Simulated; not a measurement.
# Cu2Cr2S4, r2SCAN: a self-consistent calculation at fixed positions

Program: an electronic-structure code (development build), plane waves with its own PAW datasets. The cell matches entry 9012112 of the Crystallography Open Database, at 1.044 times its volume per atom.

## Input

Lengths are in Å, energies in eV and positions fractional. Keys for the starting density, mixing and convergence are left out.

```yaml
crystal:
  lattice:
    - [1.76156858, 1.01704107, 6.29527435]
    - [-3.52313717, 2.03408215, 12.5905487]
    - [0.0, -2.03408215, 6.29527435]
  atoms:
    - { symbol: Cu, position: [0.1475, 0.07375, 0.1475] }
    - { symbol: Cu, position: [0.1475, 0.57375, 0.1475] }
    - { symbol: Cr, position: [0.0, 0.0, 0.0] }
    - { symbol: Cr, position: [0.0, 0.5, 0.0] }
    - { symbol: S, position: [0.2661, 0.13305, 0.2661] }
    - { symbol: S, position: [0.2661, 0.63305, 0.2661] }
    - { symbol: S, position: [0.7417, 0.37085, 0.7417] }
    - { symbol: S, position: [0.7417, 0.87085, 0.7417] }
kpoints:
  mp_grid: { grid: [6, 3, 6], shift: [0.0, 0.5, 0.0] }
magnetization:
  spin_polarized: true
scf:
  occupations: { method: methfessel_paxton, width: 0.0405 }
hamiltonian:
  pseudopotentials: { kind: paw }
  xc: r2scan
basis:
  ecutwfc: 500
```

## Result

- Free energy: -23657.2056 eV per cell, -2957.1507 eV per atom (its zero depends on the PAW datasets)
- Energy extrapolated to zero smearing: -23657.2056 eV per cell
- Valence electrons: 90
- k-points at the start of the run: 34
- Spin: collinear
- Total spin moment of the cell: about 6.0 μB

Electrons near each atom are the smooth valence density's integral over a sphere (radii in Å: Cu 1.40, Cr 1.40, S 1.32). The spheres may overlap, only waves up to 11 Å⁻¹ are summed, and the values aren't ionic charges. The spin moments are the program's own, from other spheres that don't overlap.

| Atom | Electrons | Spin moment, μB |
|---|---|---|
| Cu 1 | 18.53 | -0.01 |
| Cu 2 | 18.53 | -0.01 |
| Cr 3 | 13.33 | 2.78 |
| Cr 4 | 13.33 | 2.78 |
| S 5 | 5.51 | -0.08 |
| S 6 | 5.51 | -0.08 |
| S 7 | 5.51 | -0.03 |
| S 8 | 5.51 | -0.03 |

Long-wave Fourier components of the smooth valence density, as its integral over the cell times exp(-iG·r), in electrons:

| h k l | d, Å | Re | Im |
|---|---|---|---|
| 1 2 1 | 6.295 | -3.58 | -12.8 |
| 2 4 2 | 3.148 | 31.5 | 21.2 |
| 0 2 0 | 3.012 | 35.4 | -23.3 |
| 0 0 1 | 3.012 | 35.4 | -23.3 |
| 1 0 0 | 3.012 | 35.4 | -23.3 |
| 1 0 1 | 2.903 | 0.44 | -27.1 |
| 1 2 0 | 2.903 | 0.44 | -27.1 |
| 0 2 1 | 2.903 | 0.44 | -27.1 |
| 1 4 1 | 2.563 | 1.07 | 13.7 |
| 1 2 2 | 2.563 | 1.07 | 13.7 |
| 2 2 1 | 2.563 | 1.07 | 13.7 |
| 2 2 2 | 2.373 | 11.3 | 26.0 |
| 2 4 1 | 2.373 | 11.3 | 26.0 |
| 1 4 2 | 2.373 | 11.3 | 26.0 |

This state isn't known to be the ground state.
